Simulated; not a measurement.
# HgC4Br6, a composed functional: a self-consistent calculation at fixed positions

Program: an electronic-structure code (development build), plane waves with its own PAW datasets. The cell is a known structure type with other elements put in, at an estimated volume. It was generated, and needn't be a real material.

## Input

Lengths are in Å, energies in eV and positions fractional. Keys for the starting density, mixing and convergence are left out.

```yaml
crystal:
  lattice:
    - [6.356095, 0.0, 0.0]
    - [-2.169319, 7.025293, 0.0]
    - [-2.713037, -2.996752, 7.134729]
  atoms:
    - { symbol: Hg, position: [0.0, 0.0, 0.0] }
    - { symbol: C, position: [0.211, 0.131, 0.8091] }
    - { symbol: C, position: [0.789, 0.869, 0.1909] }
    - { symbol: Br, position: [0.3881, 0.0127, 0.7443] }
    - { symbol: Br, position: [0.6119, 0.9873, 0.2557] }
    - { symbol: C, position: [0.192, 0.324, 0.7372] }
    - { symbol: C, position: [0.808, 0.676, 0.2628] }
    - { symbol: Br, position: [0.3306, 0.4104, 0.617] }
    - { symbol: Br, position: [0.6694, 0.5896, 0.383] }
    - { symbol: Br, position: [0.028, 0.4587, 0.7829] }
    - { symbol: Br, position: [0.972, 0.5413, 0.2171] }
kpoints:
  mp_grid: { grid: [4, 3, 3], shift: [0.5, 0.5, 0.5] }
magnetization:
  spin_polarized: false
scf:
  occupations: { method: cold, width: 0.0153 }
  lower_state_search: "off"
hamiltonian:
  pseudopotentials: { kind: paw }
  xc: { exchange: { rpw86: 0.14, slater: 0.86 }, correlation: vwn5 }
basis:
  ecutwfc: 420
```

## Result

- Free energy: -30859.8331 eV per cell, -2805.4394 eV per atom (its zero depends on the PAW datasets)
- Energy extrapolated to zero smearing: -30859.8331 eV per cell
- Valence electrons: 78
- k-points at the start of the run: 18
- Spin: not polarised

Electrons near each atom are the smooth valence density's integral over a sphere (radii in Å: Hg 1.40, C 1.06, Br 1.40). The spheres may overlap, only waves up to 11 Å⁻¹ are summed, and the values aren't ionic charges.

| Atom | Electrons |
|---|---|
| Hg 1 | 18.37 |
| C 2 | 3.73 |
| C 3 | 3.73 |
| Br 4 | 6.37 |
| Br 5 | 6.37 |
| C 6 | 4.37 |
| C 7 | 4.37 |
| Br 8 | 6.61 |
| Br 9 | 6.61 |
| Br 10 | 6.51 |
| Br 11 | 6.51 |

Long-wave Fourier components of the smooth valence density, as its integral over the cell times exp(-iG·r), in electrons:

| h k l | d, Å | Re | Im |
|---|---|---|---|
| 0 0 1 | 7.135 | 13.5 | 0.00 |
| 0 1 0 | 6.477 | 10.2 | 0.00 |
| 0 1 -1 | 6.117 | 5.19 | 0.00 |
| 1 0 -1 | 5.707 | -3.71 | 0.00 |
| 1 0 0 | 5.460 | 18.3 | 0.00 |
| 1 -1 0 | 5.426 | 19.5 | 0.00 |
| 1 -1 -1 | 4.570 | 12.1 | 0.00 |
| 1 -1 1 | 4.105 | 8.04 | 0.00 |
| 0 1 1 | 4.074 | 35.2 | 0.00 |
| 1 1 -1 | 4.042 | 9.41 | 0.00 |
| 1 0 -2 | 3.859 | 14.1 | 0.00 |
| 0 1 -2 | 3.810 | 14.2 | 0.00 |
| 1 0 1 | 3.635 | 39.2 | 0.00 |
| 0 0 2 | 3.567 | -8.00 | 0.00 |

This state isn't known to be the ground state.
